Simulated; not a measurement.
# Ca4Ga4Pt4, PBEsol with spin-orbit coupling: a self-consistent calculation at fixed positions

Program: an electronic-structure code (development build), plane waves with its own PAW datasets. The cell is strained, with displaced atoms. It was generated, and needn't be a real material.

## Input

Lengths are in Å, energies in eV and positions fractional. Keys for the starting density, mixing and convergence are left out.

```yaml
crystal:
  lattice:
    - [7.130789, -0.010268, 0.005319]
    - [-0.00633, 4.495526, -0.009817]
    - [0.005623, -0.016834, 7.578601]
  atoms:
    - { symbol: Ca, position: [0.013047, 0.277665, 0.70849] }
    - { symbol: Ca, position: [0.490766, 0.766541, 0.208496] }
    - { symbol: Ca, position: [0.505499, 0.256495, 0.802311] }
    - { symbol: Ca, position: [0.017902, 0.749248, 0.300451] }
    - { symbol: Ga, position: [0.162818, 0.242119, 0.074093] }
    - { symbol: Ga, position: [0.323161, 0.764141, 0.557968] }
    - { symbol: Ga, position: [0.661067, 0.287499, 0.417103] }
    - { symbol: Ga, position: [0.832167, 0.697842, 0.926404] }
    - { symbol: Pt, position: [0.344214, 0.196789, 0.417125] }
    - { symbol: Pt, position: [0.206239, 0.736804, 0.911051] }
    - { symbol: Pt, position: [0.795007, 0.206162, 0.102412] }
    - { symbol: Pt, position: [0.697223, 0.738081, 0.609145] }
kpoints:
  mp_grid: { grid: [3, 4, 3], shift: [0.0, 0.5, 0.0] }
magnetization:
  noncollinear: true
  spin_orbit: true
scf:
  occupations: { method: cold, width: 0.0121 }
hamiltonian:
  pseudopotentials: { kind: paw_fr }
  xc: pbesol
basis:
  ecutwfc: 420
```

## Result

- Free energy: -71828.2206 eV per cell, -5985.6851 eV per atom (its zero depends on the PAW datasets)
- Energy extrapolated to zero smearing: -71828.2207 eV per cell
- Valence electrons: 164
- k-points at the start of the run: 18
- Spin: spinor wavefunctions, with every site's spin moment under 0.01 μB

Electrons near each atom are the smooth valence density's integral over a sphere (radii in Å: Ca 1.40, Ga 1.40, Pt 1.40). The spheres may overlap, only waves up to 11 Å⁻¹ are summed, and the values aren't ionic charges.

| Atom | Electrons |
|---|---|
| Ca 1 | 8.49 |
| Ca 2 | 8.62 |
| Ca 3 | 8.54 |
| Ca 4 | 8.49 |
| Ga 5 | 12.13 |
| Ga 6 | 12.42 |
| Ga 7 | 12.40 |
| Ga 8 | 12.15 |
| Pt 9 | 17.22 |
| Pt 10 | 17.01 |
| Pt 11 | 17.03 |
| Pt 12 | 16.99 |

Long-wave Fourier components of the smooth valence density, as the integral over the cell of the density times exp(-iG·r), in electrons:

| h k l | d, Å | Re | Im |
|---|---|---|---|
| 0 0 1 | 7.579 | 0.07 | -0.68 |
| 1 0 0 | 7.131 | -5.07 | -0.44 |
| 1 0 1 | 5.197 | 29.0 | 2.91 |
| 1 0 -1 | 5.189 | 29.2 | -1.25 |
| 0 1 0 | 4.495 | 0.98 | 1.05 |
| 0 1 -1 | 3.874 | 19.0 | 7.23 |
| 0 1 1 | 3.859 | -22.8 | -8.40 |
| 1 -1 0 | 3.808 | -6.82 | -9.12 |
| 1 1 0 | 3.798 | -0.17 | -3.11 |
| 0 0 2 | 3.789 | 21.0 | 1.01 |
| 2 0 0 | 3.565 | -30.5 | 0.58 |
| 1 -1 1 | 3.409 | -6.92 | 13.6 |
| 1 1 -1 | 3.399 | 4.80 | 9.59 |
| 1 -1 -1 | 3.396 | -4.72 | 5.49 |

This state isn't known to be the ground state.
